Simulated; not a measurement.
# Cu2F4, PBE +U: a self-consistent calculation at fixed positions

Program: an electronic-structure code (development build), plane waves with its own PAW datasets. The cell is a known structure type with other elements put in, at an estimated volume. It was generated, and needn't be a real material.

## Input

Lengths are in Å, energies in eV and positions fractional. Keys for the starting density, mixing and convergence are left out.

```yaml
crystal:
  lattice:
    - [4.75232348, 0.0, 0.0]
    - [0.0, 4.75232348, 0.0]
    - [0.0, 0.0, 3.12394781]
  atoms:
    - { symbol: Cu, position: [0.0, 0.0, 0.0], spin: 1.0 }
    - { symbol: Cu, position: [0.5, 0.5, 0.5], spin: 1.0 }
    - { symbol: F, position: [0.304, 0.304, 0.0] }
    - { symbol: F, position: [0.696, 0.696, 0.0] }
    - { symbol: F, position: [0.804, 0.196, 0.5] }
    - { symbol: F, position: [0.196, 0.804, 0.5] }
kpoints:
  mp_grid: { grid: [4, 4, 6], shift: [0.5, 0.5, 0.5] }
magnetization:
  spin_polarized: true
scf:
  occupations: { method: gaussian, width: 0.0575 }
hamiltonian:
  pseudopotentials: { kind: paw }
  xc: pbe
  hubbard:
    projectors: all-electron-ortho-atomic
    sites: [{ species: Cu, l: d, u_eff: 1.81 }]
basis:
  ecutwfc: 420
```

## Result

- Free energy: -16480.7988 eV per cell, -2746.7998 eV per atom (its zero depends on the PAW datasets)
- Energy extrapolated to zero smearing: -16480.7968 eV per cell
- Valence electrons: 66
- k-points at the start of the run: 9
- Spin: collinear
- Total spin moment of the cell: about 2.0 μB

Electrons near each atom are the smooth valence density's integral over a sphere (radii in Å: Cu 1.40, F 0.96). The spheres may overlap, only waves up to 11 Å⁻¹ are summed, and the values aren't ionic charges. The spin moments are the program's own, from other spheres that don't overlap.

| Atom | Electrons | Spin moment, μB |
|---|---|---|
| Cu 1 | 18.60 | 0.72 |
| Cu 2 | 18.60 | 0.72 |
| F 3 | 6.70 | 0.14 |
| F 4 | 6.70 | 0.14 |
| F 5 | 6.70 | 0.14 |
| F 6 | 6.70 | 0.14 |

Long-wave Fourier components of the smooth valence density, as its integral over the cell times exp(-iG·r), in electrons:

| h k l | d, Å | Re | Im |
|---|---|---|---|
| 1 1 0 | 3.360 | 32.6 | 0.00 |
| 1 -1 0 | 3.360 | 32.6 | 0.00 |
| 0 1 1 | 2.611 | 20.3 | 0.00 |
| 0 1 -1 | 2.611 | 20.3 | 0.00 |
| 1 0 1 | 2.611 | 20.3 | 0.00 |
| 1 0 -1 | 2.611 | 20.3 | 0.00 |
| 0 2 0 | 2.376 | 11.1 | 0.00 |
| 2 0 0 | 2.376 | 11.1 | 0.00 |
| 1 1 1 | 2.288 | -16.1 | 0.00 |
| 1 1 -1 | 2.288 | -16.1 | 0.00 |
| 1 -1 1 | 2.288 | 16.1 | 0.00 |
| 1 -1 -1 | 2.288 | 16.1 | 0.00 |
| 1 2 0 | 2.125 | 10.0 | 0.00 |
| 1 -2 0 | 2.125 | -10.0 | 0.00 |

This state isn't known to be the ground state.
